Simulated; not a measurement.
# Ag2F6Rb2, r2SCAN: a self-consistent calculation at fixed positions

Program: an electronic-structure code (development build), plane waves with its own PAW datasets. The cell is disordered. It was generated, and needn't be a real material.

## Input

Lengths are in Å, energies in eV and positions fractional. Keys for the starting density, mixing and convergence are left out.

```yaml
crystal:
  lattice:
    - [5.770976, 0.580784, 1.532653]
    - [-1.329115, 5.393457, 0.49211]
    - [-0.163227, -1.527244, 5.232341]
  atoms:
    - { symbol: Ag, position: [0.844539, 0.586425, 0.183165] }
    - { symbol: Ag, position: [0.710624, 0.987335, 0.051324] }
    - { symbol: F, position: [0.23571, 0.620938, 0.501045] }
    - { symbol: F, position: [0.423372, 0.88403, 0.347351] }
    - { symbol: Rb, position: [0.343893, 0.35157, 0.995754] }
    - { symbol: Rb, position: [0.909768, 0.237183, 0.565774] }
    - { symbol: F, position: [0.537246, 0.428374, 0.440534] }
    - { symbol: F, position: [0.385608, 0.887919, 0.662657] }
    - { symbol: F, position: [0.300169, 0.823069, 0.959347] }
    - { symbol: F, position: [0.363511, 0.171973, 0.490297] }
kpoints:
  mp_grid: { grid: [3, 4, 4], shift: [0.0, 0.0, 0.5] }
magnetization:
  spin_polarized: false
scf:
  occupations: { method: cold, width: 0.0476 }
  lower_state_search: "off"
hamiltonian:
  pseudopotentials: { kind: paw }
  xc: r2scan
basis:
  ecutwfc: 500
```

## Result

- Free energy: -26608.1763 eV per cell, -2660.8176 eV per atom (its zero depends on the PAW datasets)
- Energy extrapolated to zero smearing: -26608.1763 eV per cell
- Valence electrons: 98
- k-points at the start of the run: 24
- Spin: not polarised

Electrons near each atom are the smooth valence density's integral over a sphere (radii in Å: Ag 1.40, F 0.96, Rb 1.40). The spheres may overlap, only waves up to 11 Å⁻¹ are summed, and the values aren't ionic charges.

| Atom | Electrons |
|---|---|
| Ag 1 | 17.89 |
| Ag 2 | 17.91 |
| F 3 | 6.66 |
| F 4 | 6.62 |
| Rb 5 | 7.49 |
| Rb 6 | 7.48 |
| F 7 | 6.63 |
| F 8 | 6.55 |
| F 9 | 6.59 |
| F 10 | 6.65 |

Long-wave Fourier components of the smooth valence density, as the integral over the cell of the density times exp(-iG·r), in electrons:

| h k l | d, Å | Re | Im |
|---|---|---|---|
| 1 0 0 | 5.871 | -15.6 | 4.34 |
| 0 1 0 | 5.468 | 3.72 | 8.05 |
| 0 0 1 | 5.284 | 2.87 | -18.2 |
| 1 0 1 | 4.316 | 23.0 | 17.0 |
| 1 -1 0 | 4.176 | -16.0 | 0.15 |
| 0 1 -1 | 4.150 | 2.56 | -0.31 |
| 1 1 0 | 3.847 | -11.3 | 0.39 |
| 1 -1 1 | 3.757 | -7.07 | 3.90 |
| 1 0 -1 | 3.628 | -11.6 | 20.4 |
| 0 1 1 | 3.526 | 15.8 | 18.1 |
| 1 1 -1 | 3.111 | -12.4 | -1.37 |
| 1 1 1 | 3.110 | -8.39 | 25.2 |
| 1 -1 -1 | 2.942 | 11.6 | 9.23 |
| 2 0 0 | 2.936 | -17.6 | 27.5 |

This state isn't known to be the ground state.
